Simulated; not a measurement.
# Li2CuO2, r2SCANh: a self-consistent calculation at fixed positions

Program: an electronic-structure code (development build), plane waves with its own PAW datasets. The cell is strained, with displaced atoms. It was generated, and needn't be a real material.

## Input

Lengths are in Å, energies in eV and positions fractional. Keys for the starting density, mixing and convergence are left out.

```yaml
crystal:
  lattice:
    - [0.062566, 2.795626, 0.045619]
    - [3.567462, 0.080024, 0.059146]
    - [1.739153, 1.362989, -4.492506]
  atoms:
    - { symbol: Li, position: [0.315441, 0.780935, 0.389109], spin: 0.0 }
    - { symbol: Li, position: [0.687496, 0.215309, 0.568199], spin: 0.0 }
    - { symbol: Cu, position: [0.971288, 0.509282, 0.009173], spin: 1.0 }
    - { symbol: O, position: [0.381102, 0.369684, 0.289389], spin: 0.0 }
    - { symbol: O, position: [0.647384, 0.635094, 0.697356], spin: 0.0 }
kpoints:
  mp_grid: { grid: [4, 3, 2], shift: [0, 0, 0] }
magnetization:
  spin_polarized: true
scf:
  occupations: { method: fermi_dirac }
hamiltonian:
  pseudopotentials: { kind: paw }
  xc: r2scanh
basis:
  ecutwfc: 500
```

## Result

The hybrid ran on the mesh above. Its free energy and density were then corrected to a 7×5×4 mesh, by adding the change that an r2SCAN run showed between the two meshes.

- Free energy: -8179.5961 eV per cell, -1635.9192 eV per atom (its zero depends on the PAW datasets)
- Valence electrons: 37
- k-points at the start of the run: 14
- Spin: collinear
- Total spin moment of the cell: about 1.0 μB

Electrons near each atom are the smooth valence density's integral over a sphere (radii in Å: Li 1.40, Cu 1.40, O 0.95). The spheres may overlap, only waves up to 11 Å⁻¹ are summed, and the values aren't ionic charges. The spin moments are the program's own, from other spheres that don't overlap.

| Atom | Electrons | Spin moment, μB |
|---|---|---|
| Li 1 | 4.47 | 0.00 |
| Li 2 | 4.59 | 0.00 |
| Cu 3 | 19.23 | 0.67 |
| O 4 | 5.85 | 0.15 |
| O 5 | 5.76 | 0.18 |

Long-wave Fourier components of the smooth valence density, as the integral over the cell of the density times exp(-iG·r), in electrons:

| h k l | d, Å | Re | Im |
|---|---|---|---|
| 0 0 1 | 4.541 | 9.50 | -1.58 |
| 0 1 0 | 3.354 | -20.9 | 0.98 |
| 0 1 1 | 3.281 | -18.5 | 1.81 |
| 1 0 0 | 2.693 | 6.42 | 2.99 |
| 1 0 1 | 2.646 | 8.62 | 1.83 |
| 0 1 -1 | 2.345 | -8.27 | -0.12 |
| 0 1 2 | 2.271 | -7.80 | 1.92 |
| 0 0 2 | 2.271 | 7.81 | -1.56 |
| 1 1 1 | 2.247 | -8.63 | -1.69 |
| 1 -1 0 | 2.152 | -8.10 | -3.28 |
| 1 0 -1 | 2.086 | 19.8 | 1.64 |
| 1 1 0 | 2.051 | -9.64 | -1.30 |
| 1 0 2 | 2.021 | 19.5 | 1.22 |
| 1 1 2 | 1.978 | -11.6 | 0.68 |

This state isn't known to be the ground state. The atoms' spin moments are those before the correction to the finer mesh.
